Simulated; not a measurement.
# SbRuCa3, PBE: a self-consistent calculation at fixed positions

Program: an electronic-structure code (development build), plane waves with its own PAW datasets. The cell is a known structure type with other elements put in, at an estimated volume. It was generated, and needn't be a real material.

## Input

Lengths are in Å, energies in eV and positions fractional. Keys for the starting density, mixing and convergence are left out.

```yaml
crystal:
  lattice:
    - [4.878669, 0.0, 0.0]
    - [0.0, 4.878669, 0.0]
    - [0.0, 0.0, 4.878669]
  atoms:
    - { symbol: Sb, position: [0.5, 0.5, 0.5] }
    - { symbol: Ru, position: [0.0, 0.0, 0.0] }
    - { symbol: Ca, position: [0.0, 0.5, 0.5] }
    - { symbol: Ca, position: [0.5, 0.0, 0.5] }
    - { symbol: Ca, position: [0.5, 0.5, 0.0] }
kpoints:
  mp_grid: { grid: [4, 4, 4], shift: [0.0, 0.0, 0.0] }
magnetization:
  spin_polarized: false
scf:
  occupations: { method: cold, width: 0.1802 }
  lower_state_search: "off"
hamiltonian:
  pseudopotentials: { kind: paw }
  xc: pbe
basis:
  ecutwfc: 420
```

## Result

- Free energy: -17805.2622 eV per cell, -3561.0524 eV per atom (its zero depends on the PAW datasets)
- Energy extrapolated to zero smearing: -17805.2617 eV per cell
- Valence electrons: 61
- k-points at the start of the run: 10
- Spin: not polarised

Electrons near each atom are the smooth valence density's integral over a sphere (radii in Å: Sb 1.40, Ru 1.40, Ca 1.40). The spheres may overlap, only waves up to 11 Å⁻¹ are summed, and the values aren't ionic charges.

| Atom | Electrons |
|---|---|
| Sb 1 | 14.12 |
| Ru 2 | 14.76 |
| Ca 3 | 8.96 |
| Ca 4 | 8.96 |
| Ca 5 | 8.96 |

Long-wave Fourier components of the smooth valence density, as its integral over the cell times exp(-iG·r), in electrons:

| h k l | d, Å | Re | Im |
|---|---|---|---|
| 0 0 1 | 4.879 | -6.70 | 0.00 |
| 0 1 0 | 4.879 | -6.70 | 0.00 |
| 1 0 0 | 4.879 | -6.70 | 0.00 |
| 0 1 1 | 3.450 | 14.7 | 0.00 |
| 0 1 -1 | 3.450 | 14.7 | 0.00 |
| 1 0 1 | 3.450 | 14.7 | 0.00 |
| 1 0 -1 | 3.450 | 14.7 | 0.00 |
| 1 1 0 | 3.450 | 14.7 | 0.00 |
| 1 -1 0 | 3.450 | 14.7 | 0.00 |
| 1 1 1 | 2.817 | 16.6 | 0.00 |
| 1 1 -1 | 2.817 | 16.6 | 0.00 |
| 1 -1 1 | 2.817 | 16.6 | 0.00 |
| 1 -1 -1 | 2.817 | 16.6 | 0.00 |
| 0 0 2 | 2.439 | 29.0 | 0.00 |

This state isn't known to be the ground state.
